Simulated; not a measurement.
# Hf4Mg2P4, r2SCAN: a self-consistent calculation at fixed positions

Program: an electronic-structure code (development build), plane waves with its own PAW datasets. The cell is a known structure type with other elements put in, at an estimated volume. It was generated, and needn't be a real material.

## Input

Lengths are in Å, energies in eV and positions fractional. Keys for the starting density, mixing and convergence are left out.

```yaml
crystal:
  lattice:
    - [3.799218, 0.0, 0.0]
    - [1.899609, -7.241132, 0.0]
    - [0.0, 0.0, -6.639379]
  atoms:
    - { symbol: Hf, position: [0.70535, 0.5893, 0.53265] }
    - { symbol: Hf, position: [0.29465, 0.4107, 0.03265] }
    - { symbol: Hf, position: [0.53542, 0.92916, 0.20223] }
    - { symbol: Hf, position: [0.46458, 0.07084, 0.70223] }
    - { symbol: Mg, position: [0.90593, 0.18814, 0.35003] }
    - { symbol: Mg, position: [0.09407, 0.81186, 0.85003] }
    - { symbol: P, position: [0.93936, 0.12128, 0.9999] }
    - { symbol: P, position: [0.06064, 0.87872, 0.4999] }
    - { symbol: P, position: [0.66727, 0.66546, 0.9285] }
    - { symbol: P, position: [0.33273, 0.33454, 0.4285] }
kpoints:
  mp_grid: { grid: [5, 3, 3], shift: [0.5, 0.0, 0.5] }
magnetization:
  spin_polarized: false
scf:
  occupations: { method: gaussian, width: 0.0904 }
  lower_state_search: "off"
hamiltonian:
  pseudopotentials: { kind: paw }
  xc: r2scan
basis:
  ecutwfc: 500
```

## Result

- Free energy: -69826.5936 eV per cell, -6982.6594 eV per atom (its zero depends on the PAW datasets)
- Energy extrapolated to zero smearing: -69826.5856 eV per cell
- Valence electrons: 144
- k-points at the start of the run: 16
- Spin: not polarised

Electrons near each atom are the smooth valence density's integral over a sphere (radii in Å: Hf 1.40, Mg 1.40, P 1.39). The spheres may overlap, only waves up to 11 Å⁻¹ are summed, and the values aren't ionic charges.

| Atom | Electrons |
|---|---|
| Hf 1 | 23.82 |
| Hf 2 | 23.82 |
| Hf 3 | 24.04 |
| Hf 4 | 24.04 |
| Mg 5 | 9.84 |
| Mg 6 | 9.84 |
| P 7 | 4.88 |
| P 8 | 4.88 |
| P 9 | 4.94 |
| P 10 | 4.94 |

Long-wave Fourier components of the smooth valence density, as its integral over the cell times exp(-iG·r), in electrons:

| h k l | d, Å | Re | Im |
|---|---|---|---|
| 0 1 0 | 7.241 | 11.5 | 0.00 |
| 0 1 1 | 4.894 | -2.04 | -7.31 |
| 0 1 -1 | 4.894 | 2.04 | -7.31 |
| 1 0 0 | 3.675 | -33.8 | 0.00 |
| 1 1 0 | 3.675 | -33.8 | 0.00 |
| 0 2 0 | 3.621 | 27.7 | 0.00 |
| 0 0 2 | 3.320 | 5.84 | -18.0 |
| 1 0 1 | 3.215 | 5.65 | -31.7 |
| 1 0 -1 | 3.215 | -5.65 | -31.7 |
| 1 1 1 | 3.215 | -5.65 | 31.7 |
| 1 1 -1 | 3.215 | 5.65 | 31.7 |
| 0 2 1 | 3.179 | 26.7 | 38.7 |
| 0 2 -1 | 3.179 | -26.7 | 38.7 |
| 0 1 2 | 3.018 | -53.0 | -2.39 |

This state isn't known to be the ground state.
